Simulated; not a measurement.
# SnCs2Cl6Na, PBE: a self-consistent calculation at fixed positions

Program: an electronic-structure code (development build), plane waves with its own PAW datasets. The cell is a known structure type with other elements put in, then strained and with its atoms displaced. It was generated, and needn't be a real material.

## Input

Lengths are in Å, energies in eV and positions fractional. Keys for the starting density, mixing and convergence are left out.

```yaml
crystal:
  lattice:
    - [-0.040627, 5.136678, 5.196119]
    - [5.383065, 0.014865, 5.140627]
    - [5.486208, 5.18433, -0.088278]
  atoms:
    - { symbol: Sn, position: [0.476956, 0.499334, 0.513745] }
    - { symbol: Cs, position: [0.239408, 0.254708, 0.241368] }
    - { symbol: Cs, position: [0.704637, 0.764448, 0.74974] }
    - { symbol: Cl, position: [0.758664, 0.270462, 0.235973] }
    - { symbol: Cl, position: [0.263597, 0.74445, 0.245311] }
    - { symbol: Cl, position: [0.302778, 0.694682, 0.785926] }
    - { symbol: Cl, position: [0.673459, 0.293508, 0.725795] }
    - { symbol: Cl, position: [0.310812, 0.246913, 0.764164] }
    - { symbol: Cl, position: [0.693152, 0.788425, 0.280599] }
    - { symbol: Na, position: [0.99303, 0.006347, 0.024482] }
kpoints:
  mp_grid: { grid: [3, 3, 3], shift: [0.0, 0.5, 0.5] }
magnetization:
  spin_polarized: false
scf:
  occupations: { method: fermi_dirac, width: 0.0314 }
  lower_state_search: "off"
hamiltonian:
  pseudopotentials: { kind: paw }
  xc: pbe
basis:
  ecutwfc: 420
```

## Result

- Free energy: -25341.4937 eV per cell, -2534.1494 eV per atom (its zero depends on the PAW datasets)
- Energy extrapolated to zero smearing: -25341.4847 eV per cell
- Valence electrons: 83
- k-points at the start of the run: 14
- Spin: not polarised

Electrons near each atom are the smooth valence density's integral over a sphere (radii in Å: Sn 1.40, Cs 1.40, Cl 1.28, Na 1.40). The spheres may overlap, only waves up to 11 Å⁻¹ are summed, and the values aren't ionic charges.

| Atom | Electrons |
|---|---|
| Sn 1 | 12.64 |
| Cs 2 | 6.69 |
| Cs 3 | 6.70 |
| Cl 4 | 6.22 |
| Cl 5 | 6.26 |
| Cl 6 | 6.26 |
| Cl 7 | 6.48 |
| Cl 8 | 6.39 |
| Cl 9 | 6.23 |
| Na 10 | 8.31 |

Long-wave Fourier components of the smooth valence density, as its integral over the cell times exp(-iG·r), in electrons:

| h k l | d, Å | Re | Im |
|---|---|---|---|
| 0 0 1 | 6.174 | -2.90 | -0.50 |
| 1 0 0 | 6.100 | -14.3 | -1.81 |
| 1 1 1 | 6.040 | -6.77 | -1.73 |
| 0 1 0 | 6.020 | -6.37 | -0.52 |
| 0 1 1 | 5.453 | 17.6 | -5.70 |
| 1 1 0 | 5.211 | 18.5 | 1.58 |
| 1 0 1 | 5.153 | 18.2 | -10.1 |
| 1 0 -1 | 3.819 | 16.4 | 5.93 |
| 1 1 2 | 3.767 | 15.9 | -4.81 |
| 1 -1 0 | 3.724 | 16.7 | 4.69 |
| 1 2 1 | 3.718 | 16.6 | 4.15 |
| 0 1 -1 | 3.675 | 15.4 | 4.00 |
| 2 1 1 | 3.653 | 17.6 | -0.03 |
| 0 1 2 | 3.295 | -4.86 | -0.17 |

This state isn't known to be the ground state.
